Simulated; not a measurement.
# Ba2LaVO6, PBE: a self-consistent calculation at fixed positions

Program: an electronic-structure code (development build), plane waves with its own PAW datasets. The cell is a known structure type with other elements put in, then strained and with its atoms displaced. It was generated, and needn't be a real material.

## Input

Lengths are in Å, energies in eV and positions fractional. Keys for the starting density, mixing and convergence are left out.

```yaml
crystal:
  lattice:
    - [1.767746, 3.103296, 4.906888]
    - [1.743123, -3.002063, 4.853259]
    - [3.59751, -0.029328, -4.910786]
  atoms:
    - { symbol: Ba, position: [0.258033, 0.256517, 0.75573] }
    - { symbol: Ba, position: [0.735953, 0.752012, 0.243246] }
    - { symbol: La, position: [0.001402, 0.989868, 0.992165] }
    - { symbol: V, position: [0.514, 0.496468, 0.502144] }
    - { symbol: O, position: [0.282829, 0.276826, 0.351312] }
    - { symbol: O, position: [0.728357, 0.723082, 0.657272] }
    - { symbol: O, position: [0.266933, 0.761865, 0.720417] }
    - { symbol: O, position: [0.24877, 0.724196, 0.279818] }
    - { symbol: O, position: [0.721511, 0.2289, 0.246771] }
    - { symbol: O, position: [0.747041, 0.267327, 0.727023] }
kpoints:
  mp_grid: { grid: [4, 4, 4], shift: [0.0, 0.5, 0.5] }
magnetization:
  spin_polarized: false
scf:
  occupations: { method: fermi_dirac }
  lower_state_search: "off"
hamiltonian:
  pseudopotentials: { kind: paw }
  xc: pbe
basis:
  ecutwfc: 420
```

## Result

- Free energy: -24478.7595 eV per cell, -2447.8759 eV per atom (its zero depends on the PAW datasets)
- Energy extrapolated to zero smearing: -24478.7586 eV per cell
- Valence electrons: 80
- k-points at the start of the run: 32
- Spin: not polarised

Electrons near each atom are the smooth valence density's integral over a sphere (radii in Å: Ba 1.40, La 1.40, V 1.40, O 0.95). The spheres may overlap, only waves up to 11 Å⁻¹ are summed, and the values aren't ionic charges.

| Atom | Electrons |
|---|---|
| Ba 1 | 7.36 |
| Ba 2 | 7.35 |
| La 3 | 8.42 |
| V 4 | 12.91 |
| O 5 | 5.62 |
| O 6 | 5.65 |
| O 7 | 5.62 |
| O 8 | 5.63 |
| O 9 | 5.63 |
| O 10 | 5.64 |

Long-wave Fourier components of the smooth valence density, as its integral over the cell times exp(-iG·r), in electrons:

| h k l | d, Å | Re | Im |
|---|---|---|---|
| 0 0 1 | 5.047 | -11.9 | 0.60 |
| 1 0 0 | 5.018 | -7.62 | 0.79 |
| 0 1 0 | 4.938 | -5.64 | 0.21 |
| 1 1 -1 | 4.889 | -6.53 | 0.47 |
| 1 0 -1 | 4.331 | 14.9 | -0.31 |
| 1 1 0 | 4.300 | 16.0 | 1.25 |
| 0 1 -1 | 4.288 | 15.1 | -0.22 |
| 1 0 1 | 3.092 | 13.2 | 1.27 |
| 0 1 1 | 3.070 | 13.1 | -0.60 |
| 1 -1 0 | 3.052 | 10.3 | -1.16 |
| 1 1 -2 | 3.042 | 8.68 | 0.02 |
| 2 1 -1 | 3.033 | 10.7 | -0.05 |
| 1 2 -1 | 2.983 | 9.93 | -0.94 |
| 1 1 1 | 2.627 | 3.02 | 0.74 |

This state isn't known to be the ground state.
